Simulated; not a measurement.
# Zn2Ge4S8Se, a composed functional: a self-consistent calculation at fixed positions

Program: an electronic-structure code (development build), plane waves with its own PAW datasets. The cell is a crystal's, with a point defect. It was generated, and needn't be a real material.

## Input

Lengths are in Å, energies in eV and positions fractional. Keys for the starting density, mixing and convergence are left out.

```yaml
crystal:
  lattice:
    - [-0.099931, 5.305318, 5.211963]
    - [5.255568, -0.085514, 5.197547]
    - [5.082735, 5.118068, 0.087319]
  atoms:
    - { symbol: Zn, position: [0.139982, 0.120394, 0.10313] }
    - { symbol: Zn, position: [0.86806, 0.880304, 0.861841] }
    - { symbol: Ge, position: [0.534165, 0.503391, 0.47626] }
    - { symbol: Ge, position: [0.022239, 0.479625, 0.506117] }
    - { symbol: Ge, position: [0.50049, 0.507635, 0.983959] }
    - { symbol: Ge, position: [0.501617, 0.00364, 0.487224] }
    - { symbol: S, position: [0.225088, 0.27101, 0.266747] }
    - { symbol: S, position: [0.29708, 0.722499, 0.764173] }
    - { symbol: S, position: [0.262049, 0.290911, 0.688852] }
    - { symbol: S, position: [0.755032, 0.275224, 0.73498] }
    - { symbol: S, position: [0.709704, 0.260174, 0.234277] }
    - { symbol: S, position: [0.764485, 0.729035, 0.730746] }
    - { symbol: S, position: [0.282513, 0.731138, 0.245236] }
    - { symbol: S, position: [0.737094, 0.726299, 0.262447] }
    - { symbol: Se, position: [0.290873, 0.373296, 0.933889] }
kpoints:
  mp_grid: { grid: [3, 3, 3], shift: [0.0, 0.5, 0.5] }
magnetization:
  spin_polarized: false
scf:
  occupations: { method: fermi_dirac, width: 0.0695 }
  lower_state_search: "off"
hamiltonian:
  pseudopotentials: { kind: paw }
  xc: { exchange: r2scan, correlation: pbesol }
basis:
  ecutwfc: 500
```

## Result

- Free energy: -36642.9226 eV per cell, -2442.8615 eV per atom (its zero depends on the PAW datasets)
- Energy extrapolated to zero smearing: -36642.8733 eV per cell
- Valence electrons: 144
- k-points at the start of the run: 14
- Spin: not polarised

Electrons near each atom are the smooth valence density's integral over a sphere (radii in Å: Zn 1.40, Ge 1.40, S 1.32, Se 1.40). The spheres may overlap, only waves up to 11 Å⁻¹ are summed, and the values aren't ionic charges.

| Atom | Electrons |
|---|---|
| Zn 1 | 11.54 |
| Zn 2 | 11.19 |
| Ge 3 | 13.07 |
| Ge 4 | 13.04 |
| Ge 5 | 13.22 |
| Ge 6 | 12.76 |
| S 7 | 5.87 |
| S 8 | 5.61 |
| S 9 | 5.67 |
| S 10 | 5.47 |
| S 11 | 5.40 |
| S 12 | 5.41 |
| S 13 | 5.38 |
| S 14 | 5.48 |
| Se 15 | 16.11 |

Long-wave Fourier components of the smooth valence density, as its integral over the cell times exp(-iG·r), in electrons:

| h k l | d, Å | Re | Im |
|---|---|---|---|
| 1 0 0 | 6.130 | -17.3 | -12.8 |
| 0 1 0 | 6.108 | -24.9 | -11.1 |
| 1 1 1 | 5.979 | 1.23 | 8.62 |
| 0 0 1 | 5.846 | 1.11 | 5.88 |
| 1 0 1 | 5.248 | 0.73 | -11.3 |
| 0 1 1 | 5.213 | -3.46 | -10.8 |
| 1 1 0 | 5.160 | -7.99 | 8.08 |
| 1 -1 0 | 3.799 | 29.8 | 8.59 |
| 2 1 1 | 3.717 | -10.6 | 1.90 |
| 1 2 1 | 3.695 | -6.42 | -2.38 |
| 0 1 -1 | 3.643 | 7.50 | -1.86 |
| 1 0 -1 | 3.640 | 10.2 | -14.3 |
| 1 1 2 | 3.606 | -29.8 | 2.54 |
| 2 0 1 | 3.218 | -46.6 | 6.34 |

This state isn't known to be the ground state.
